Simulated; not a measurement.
# HoTl3, PBE: a self-consistent calculation at fixed positions

Program: an electronic-structure code (development build), plane waves with its own PAW datasets. The cell is disordered. It was generated, and needn't be a real material.

## Input

Lengths are in Å, energies in eV and positions fractional. Keys for the starting density, mixing and convergence are left out.

```yaml
crystal:
  lattice:
    - [4.533626, 0.369455, 0.168217]
    - [-0.46887, 4.809259, 0.010459]
    - [-0.449245, -0.241212, 4.99198]
  atoms:
    - { symbol: Ho, position: [0.866986, 0.566106, 0.963899] }
    - { symbol: Tl, position: [0.23683, 0.342399, 0.480854] }
    - { symbol: Tl, position: [0.730814, 0.970067, 0.484429] }
    - { symbol: Tl, position: [0.399306, 0.069077, 0.987194] }
kpoints:
  mp_grid: { grid: [4, 4, 4], shift: [0.0, 0.0, 0.5] }
magnetization:
  spin_polarized: false
scf:
  occupations: { method: fermi_dirac }
  lower_state_search: "off"
hamiltonian:
  pseudopotentials: { kind: paw }
  xc: pbe
basis:
  ecutwfc: 420
```

## Result

- Free energy: -45649.2412 eV per cell, -11412.3103 eV per atom (its zero depends on the PAW datasets)
- Energy extrapolated to zero smearing: -45648.8749 eV per cell
- Valence electrons: 60
- k-points at the start of the run: 32
- Spin: not polarised

Electrons near each atom are the smooth valence density's integral over a sphere (radii in Å: Ho 1.40, Tl 1.40). The spheres may overlap, only waves up to 11 Å⁻¹ are summed, and the values aren't ionic charges.

| Atom | Electrons |
|---|---|
| Ho 1 | 18.92 |
| Tl 2 | 11.42 |
| Tl 3 | 11.41 |
| Tl 4 | 11.44 |

Long-wave Fourier components of the smooth valence density, as its integral over the cell times exp(-iG·r), in electrons:

| h k l | d, Å | Re | Im |
|---|---|---|---|
| 0 0 1 | 5.006 | 6.96 | 2.54 |
| 0 1 0 | 4.828 | -2.41 | -3.64 |
| 1 0 0 | 4.544 | 3.17 | 6.73 |
| 0 1 -1 | 3.543 | -7.74 | 10.4 |
| 1 0 -1 | 3.464 | 5.81 | 4.26 |
| 0 1 1 | 3.411 | -11.1 | 4.82 |
| 1 -1 0 | 3.339 | -1.69 | -8.05 |
| 1 1 0 | 3.280 | -29.4 | 3.46 |
| 1 0 1 | 3.273 | 1.35 | 7.58 |
| 1 1 -1 | 2.832 | -12.6 | -13.3 |
| 1 -1 -1 | 2.798 | -16.7 | -25.9 |
| 1 -1 1 | 2.758 | -7.97 | -29.1 |
| 1 1 1 | 2.663 | -7.77 | -16.9 |
| 0 0 2 | 2.503 | 26.8 | 8.48 |

This state isn't known to be the ground state.
